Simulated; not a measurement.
# HgSe, r2SCAN: a self-consistent calculation at fixed positions

Program: an electronic-structure code (development build), plane waves with its own PAW datasets. The cell is a known structure type with other elements put in, at an estimated volume. It was generated, and needn't be a real material.

## Input

Lengths are in Å, energies in eV and positions fractional. Keys for the starting density, mixing and convergence are left out.

```yaml
crystal:
  lattice:
    - [0.0, 2.982804, 2.982804]
    - [2.982804, 0.0, 2.982804]
    - [2.982804, 2.982804, 0.0]
  atoms:
    - { symbol: Hg, position: [0.0, 0.0, 0.0] }
    - { symbol: Se, position: [0.5, 0.5, 0.5] }
kpoints:
  mp_grid: { grid: [5, 5, 5], shift: [0.0, 0.0, 0.0] }
magnetization:
  spin_polarized: false
scf:
  occupations: { method: fermi_dirac }
  lower_state_search: "off"
hamiltonian:
  pseudopotentials: { kind: paw }
  xc: r2scan
basis:
  ecutwfc: 500
```

## Result

- Free energy: -19306.0905 eV per cell, -9653.0452 eV per atom (its zero depends on the PAW datasets)
- Energy extrapolated to zero smearing: -19306.0686 eV per cell
- Valence electrons: 36
- k-points at the start of the run: 10
- Spin: not polarised

Electrons near each atom are the smooth valence density's integral over a sphere (radii in Å: Hg 1.40, Se 1.40). The spheres may overlap, only waves up to 11 Å⁻¹ are summed, and the values aren't ionic charges.

| Atom | Electrons |
|---|---|
| Hg 1 | 18.39 |
| Se 2 | 14.88 |

Long-wave Fourier components of the smooth valence density, as its integral over the cell times exp(-iG·r), in electrons:

| h k l | d, Å | Re | Im |
|---|---|---|---|
| 1 1 1 | 3.444 | 2.03 | 0.00 |
| 0 0 1 | 3.444 | 2.03 | 0.00 |
| 0 1 0 | 3.444 | 2.03 | 0.00 |
| 1 0 0 | 3.444 | 2.03 | 0.00 |
| 0 1 1 | 2.983 | 23.2 | 0.00 |
| 1 0 1 | 2.983 | 23.2 | 0.00 |
| 1 1 0 | 2.983 | 23.2 | 0.00 |
| 1 1 2 | 2.109 | 16.6 | 0.00 |
| 1 2 1 | 2.109 | 16.6 | 0.00 |
| 1 -1 0 | 2.109 | 16.6 | 0.00 |
| 2 1 1 | 2.109 | 16.6 | 0.00 |
| 0 1 -1 | 2.109 | 16.6 | 0.00 |
| 1 0 -1 | 2.109 | 16.6 | 0.00 |
| 1 2 2 | 1.799 | -0.41 | 0.00 |

This state isn't known to be the ground state.
